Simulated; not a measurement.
# Ru4La2, PBE: a self-consistent calculation at fixed positions

Program: an electronic-structure code (development build), plane waves with its own PAW datasets. The cell is strained, with displaced atoms. It was generated, and needn't be a real material.

## Input

Lengths are in Å, energies in eV and positions fractional. Keys for the starting density, mixing and convergence are left out.

```yaml
crystal:
  lattice:
    - [-0.23015, 3.865651, 3.899638]
    - [3.779671, -0.221834, 3.891322]
    - [3.794727, 3.872391, -0.23689]
  atoms:
    - { symbol: Ru, position: [0.655837, 0.629783, 0.624968] }
    - { symbol: Ru, position: [0.124058, 0.60453, 0.640339] }
    - { symbol: Ru, position: [0.603612, 0.616939, 0.160984] }
    - { symbol: Ru, position: [0.566625, 0.142409, 0.667359] }
    - { symbol: La, position: [0.99048, 0.994078, 0.013104] }
    - { symbol: La, position: [0.22712, 0.246784, 0.260755] }
kpoints:
  mp_grid: { grid: [4, 4, 4], shift: [0.5, 0.5, 0.5] }
magnetization:
  spin_polarized: false
scf:
  occupations: { method: fermi_dirac }
  lower_state_search: "off"
hamiltonian:
  pseudopotentials: { kind: paw }
  xc: pbe
basis:
  ecutwfc: 420
```

## Result

- Free energy: -36015.1581 eV per cell, -6002.5264 eV per atom (its zero depends on the PAW datasets)
- Energy extrapolated to zero smearing: -36015.0165 eV per cell
- Valence electrons: 86
- k-points at the start of the run: 32
- Spin: not polarised

Electrons near each atom are the smooth valence density's integral over a sphere (radii in Å: Ru 1.40, La 1.40). The spheres may overlap, only waves up to 11 Å⁻¹ are summed, and the values aren't ionic charges.

| Atom | Electrons |
|---|---|
| Ru 1 | 15.05 |
| Ru 2 | 15.08 |
| Ru 3 | 15.01 |
| Ru 4 | 15.05 |
| La 5 | 8.31 |
| La 6 | 8.32 |

Long-wave Fourier components of the smooth valence density, as its integral over the cell times exp(-iG·r), in electrons:

| h k l | d, Å | Re | Im |
|---|---|---|---|
| 0 0 1 | 4.669 | -10.3 | 11.7 |
| 1 0 0 | 4.666 | -12.0 | 8.15 |
| 0 1 0 | 4.647 | -13.4 | 9.06 |
| 1 1 1 | 4.313 | -10.1 | -13.0 |
| 1 1 0 | 4.003 | -5.06 | -0.38 |
| 1 0 1 | 3.970 | 1.09 | -0.39 |
| 0 1 1 | 3.892 | 6.40 | -0.95 |
| 0 1 -1 | 2.907 | 7.62 | -1.45 |
| 1 0 -1 | 2.885 | 5.87 | 0.76 |
| 1 -1 0 | 2.862 | 8.12 | -3.32 |
| 2 1 1 | 2.738 | 6.67 | 8.15 |
| 1 2 1 | 2.705 | 6.63 | 5.32 |
| 1 1 2 | 2.703 | 6.60 | 1.31 |
| 1 1 -1 | 2.478 | 20.8 | -4.58 |

This state isn't known to be the ground state.
